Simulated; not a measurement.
# Br8Na2Ti3, LDA: a self-consistent calculation at fixed positions

Program: an electronic-structure code (development build), plane waves with its own PAW datasets. The cell is a known structure type with other elements put in, then strained and with its atoms displaced. It was generated, and needn't be a real material.

## Input

Lengths are in Å, energies in eV and positions fractional. Keys for the starting density, mixing and convergence are left out.

```yaml
crystal:
  lattice:
    - [7.058877, 0.126242, 0.071477]
    - [-3.42011, 6.101916, -0.243851]
    - [-3.423775, 1.75917, 7.096813]
  atoms:
    - { symbol: Br, position: [0.448925, 0.580211, 0.259606] }
    - { symbol: Br, position: [0.108461, 0.93517, 0.762001] }
    - { symbol: Br, position: [0.087419, 0.398598, 0.784227] }
    - { symbol: Br, position: [0.572294, 0.939837, 0.742696] }
    - { symbol: Na, position: [0.141012, 0.858495, 0.486796] }
    - { symbol: Na, position: [0.873056, 0.19473, 0.53772] }
    - { symbol: Br, position: [0.589892, 0.388411, 0.804908] }
    - { symbol: Br, position: [0.910934, 0.607048, 0.201389] }
    - { symbol: Br, position: [0.441094, 0.096888, 0.177266] }
    - { symbol: Br, position: [0.907944, 0.094514, 0.200775] }
    - { symbol: Ti, position: [0.462524, 0.925896, 0.00374] }
    - { symbol: Ti, position: [0.056976, 0.508725, 0.031389] }
    - { symbol: Ti, position: [0.455623, 0.537426, 0.989581] }
kpoints:
  mp_grid: { grid: [3, 3, 3], shift: [0.0, 0.0, 0.0] }
magnetization:
  spin_polarized: false
scf:
  occupations: { method: fermi_dirac }
  lower_state_search: "off"
hamiltonian:
  pseudopotentials: { kind: paw }
  xc: lda
basis:
  ecutwfc: 420
```

## Result

- Free energy: -31849.1511 eV per cell, -2449.9347 eV per atom (its zero depends on the PAW datasets)
- Energy extrapolated to zero smearing: -31849.0619 eV per cell
- Valence electrons: 110
- k-points at the start of the run: 14
- Spin: not polarised

Electrons near each atom are the smooth valence density's integral over a sphere (radii in Å: Br 1.40, Na 1.40, Ti 1.40). The spheres may overlap, only waves up to 11 Å⁻¹ are summed, and the values aren't ionic charges.

| Atom | Electrons |
|---|---|
| Br 1 | 6.28 |
| Br 2 | 6.19 |
| Br 3 | 6.28 |
| Br 4 | 6.18 |
| Na 5 | 8.36 |
| Na 6 | 8.41 |
| Br 7 | 6.10 |
| Br 8 | 6.17 |
| Br 9 | 6.27 |
| Br 10 | 6.15 |
| Ti 11 | 11.30 |
| Ti 12 | 10.98 |
| Ti 13 | 11.12 |

Long-wave Fourier components of the smooth valence density, as its integral over the cell times exp(-iG·r), in electrons:

| h k l | d, Å | Re | Im |
|---|---|---|---|
| 0 0 1 | 7.189 | 25.3 | 0.31 |
| 0 1 0 | 6.023 | -1.73 | 3.55 |
| 1 0 0 | 5.952 | -1.31 | -8.15 |
| 1 -1 -1 | 5.728 | -5.20 | 8.44 |
| 1 0 -1 | 5.422 | -20.4 | -6.05 |
| 1 -1 0 | 5.378 | -16.1 | 7.99 |
| 0 1 1 | 5.197 | -13.1 | 8.79 |
| 0 1 -1 | 4.196 | -20.7 | 2.00 |
| 1 0 1 | 4.045 | -17.7 | -7.13 |
| 1 -1 -2 | 3.920 | -16.4 | -1.62 |
| 1 1 0 | 3.603 | 8.05 | -4.59 |
| 1 -1 1 | 3.595 | -6.29 | 6.59 |
| 0 0 2 | 3.594 | 11.2 | -7.40 |
| 1 0 -2 | 3.569 | -3.25 | -1.94 |

This state isn't known to be the ground state.
